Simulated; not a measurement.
# O8Mn2Fe4, PBE +U: a self-consistent calculation at fixed positions

Program: an electronic-structure code (development build), plane waves with its own PAW datasets. The cell is a known structure type with other elements put in, at an estimated volume. It was generated, and needn't be a real material.

## Input

Lengths are in Å, energies in eV and positions fractional. Keys for the starting density, mixing and convergence are left out.

```yaml
crystal:
  lattice:
    - [-3.04493181, 3.04493181, 3.92211376]
    - [3.04493181, -3.04493181, 3.92211376]
    - [3.04493181, 3.04493181, -3.92211376]
  atoms:
    - { symbol: O, position: [0.148, 0.4, 0.308] }
    - { symbol: O, position: [0.6, 0.908, 0.748] }
    - { symbol: O, position: [0.092, 0.84, 0.692] }
    - { symbol: O, position: [0.16, 0.852, 0.252] }
    - { symbol: O, position: [0.602, 0.41, 0.752] }
    - { symbol: O, position: [0.15, 0.398, 0.808] }
    - { symbol: O, position: [0.658, 0.85, 0.248] }
    - { symbol: O, position: [0.59, 0.342, 0.192] }
    - { symbol: Mn, position: [0.0, 0.0, 0.0] }
    - { symbol: Mn, position: [0.75, 0.25, 0.5] }
    - { symbol: Fe, position: [0.375, 0.65, 0.775] }
    - { symbol: Fe, position: [0.35, 0.125, 0.725] }
    - { symbol: Fe, position: [0.875, 0.6, 0.225] }
    - { symbol: Fe, position: [0.4, 0.625, 0.275] }
kpoints:
  mp_grid: { grid: [4, 4, 4], shift: [0.5, 0.5, 0.5] }
magnetization:
  spin_polarized: true
scf:
  occupations: { method: fermi_dirac }
hamiltonian:
  pseudopotentials: { kind: paw }
  xc: pbe
  hubbard:
    projectors: all-electron-ortho-atomic
    sites:
      - { species: Fe, l: d, u_eff: 3.76 }
      - { species: Mn, l: d, u_eff: 6.42 }
basis:
  ecutwfc: 420
```

## Result

- Free energy: -30247.3623 eV per cell, -2160.5259 eV per atom (its zero depends on the PAW datasets)
- Energy extrapolated to zero smearing: -30247.3618 eV per cell
- Valence electrons: 142
- k-points at the start of the run: 32 (the crystal's symmetry wasn't imposed)
- Spin: collinear
- Total spin moment of the cell: about 10.0 μB

Electrons near each atom are the smooth valence density's integral over a sphere (radii in Å: O 0.95, Mn 1.40, Fe 1.40). The spheres may overlap, only waves up to 11 Å⁻¹ are summed, and the values aren't ionic charges. The spin moments are the program's own, from other spheres that don't overlap.

| Atom | Electrons | Spin moment, μB |
|---|---|---|
| O 1 | 5.77 | 0.28 |
| O 2 | 5.77 | 0.28 |
| O 3 | 5.77 | 0.28 |
| O 4 | 5.77 | 0.28 |
| O 5 | 5.77 | 0.28 |
| O 6 | 5.77 | 0.28 |
| O 7 | 5.77 | 0.28 |
| O 8 | 5.77 | 0.28 |
| Mn 9 | 14.75 | -3.88 |
| Mn 10 | 14.75 | -3.88 |
| Fe 11 | 15.83 | 3.87 |
| Fe 12 | 15.83 | 3.87 |
| Fe 13 | 15.83 | 3.87 |
| Fe 14 | 15.83 | 3.87 |

Long-wave Fourier components of the smooth valence density, as the integral over the cell of the density times exp(-iG·r), in electrons:

| h k l | d, Å | Re | Im |
|---|---|---|---|
| 0 1 0 | 4.810 | -8.71 | 8.71 |
| 0 1 -1 | 4.810 | -8.71 | -8.71 |
| 1 0 0 | 4.810 | -8.71 | -8.71 |
| 1 0 -1 | 4.810 | -8.71 | 8.71 |
| 1 -1 -1 | 3.045 | 19.9 | 0.00 |
| 1 -1 1 | 3.045 | 19.9 | 0.00 |
| 0 2 -1 | 2.900 | 19.8 | 0.73 |
| 1 1 -2 | 2.900 | 19.8 | -0.73 |
| 2 0 -1 | 2.900 | 19.8 | 0.73 |
| 1 1 0 | 2.900 | 19.8 | -0.73 |
| 2 -1 -1 | 2.573 | 24.9 | 17.7 |
| 0 1 1 | 2.573 | 17.7 | 24.9 |
| 0 1 -2 | 2.573 | 24.9 | -17.7 |
| 1 0 1 | 2.573 | 24.9 | -17.7 |

This state isn't known to be the ground state.
